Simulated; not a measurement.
# CsFNi2I4, PBE: a self-consistent calculation at fixed positions

Program: an electronic-structure code (development build), plane waves with its own PAW datasets. The cell is a stack of two films. It was generated, and needn't be a real material.

## Input

Lengths are in Å, energies in eV and positions fractional. Keys for the starting density, mixing and convergence are left out.

```yaml
crystal:
  lattice:
    - [4.085439, -0.186789, -0.018469]
    - [2.204483, -3.762838, -0.040231]
    - [-0.075997, 0.147272, 17.367541]
  atoms:
    - { symbol: Cs, position: [0.219109, 0.39581, 0.153022] }
    - { symbol: F, position: [0.510182, 0.70258, 0.04549] }
    - { symbol: Ni, position: [0.487743, 0.615951, 0.298927] }
    - { symbol: Ni, position: [0.482181, 0.724923, 0.660722] }
    - { symbol: I, position: [0.844787, 0.966662, 0.383772] }
    - { symbol: I, position: [0.861239, 0.039329, 0.773506] }
    - { symbol: I, position: [0.165634, 0.365945, 0.586269] }
    - { symbol: I, position: [0.091664, 0.414837, 0.965917] }
kpoints:
  mp_grid: { grid: [5, 5, 1], shift: [0.5, 0.0, 0.0] }
magnetization:
  spin_polarized: false
scf:
  occupations: { method: fermi_dirac }
  lower_state_search: "off"
hamiltonian:
  pseudopotentials: { kind: paw }
  xc: pbe
basis:
  ecutwfc: 420
```

## Result

- Free energy: -48208.0963 eV per cell, -6026.0120 eV per atom (its zero depends on the PAW datasets)
- Energy extrapolated to zero smearing: -48207.8729 eV per cell
- Valence electrons: 120
- k-points at the start of the run: 13
- Spin: not polarised

Electrons near each atom are the smooth valence density's integral over a sphere (radii in Å: Cs 1.40, F 0.96, Ni 1.38, I 1.40). The spheres may overlap, only waves up to 11 Å⁻¹ are summed, and the values aren't ionic charges.

| Atom | Electrons |
|---|---|
| Cs 1 | 6.70 |
| F 2 | 6.62 |
| Ni 3 | 17.13 |
| Ni 4 | 17.10 |
| I 5 | 15.01 |
| I 6 | 14.95 |
| I 7 | 15.05 |
| I 8 | 14.90 |

Long-wave Fourier components of the smooth valence density, as its integral over the cell times exp(-iG·r), in electrons:

| h k l | d, Å | Re | Im |
|---|---|---|---|
| 0 0 1 | 17.365 | -11.2 | 6.64 |
| 0 0 2 | 8.683 | -10.1 | -3.48 |
| 0 0 3 | 5.788 | 42.4 | 3.40 |
| 0 0 4 | 4.341 | -6.36 | -10.5 |
| 1 1 0 | 3.702 | 4.61 | -5.66 |
| 0 1 0 | 3.658 | -13.5 | 12.4 |
| 1 1 -1 | 3.632 | -12.7 | 5.31 |
| 1 1 1 | 3.610 | -6.22 | -9.97 |
| 0 1 -1 | 3.591 | -15.6 | -16.2 |
| 0 1 1 | 3.568 | -2.03 | 2.00 |
| 0 0 5 | 3.473 | 15.0 | 12.3 |
| 1 0 0 | 3.431 | -5.16 | -4.14 |
| 1 1 -2 | 3.425 | -13.8 | -13.3 |
| 0 1 -2 | 3.391 | -13.5 | -30.7 |

This state isn't known to be the ground state.
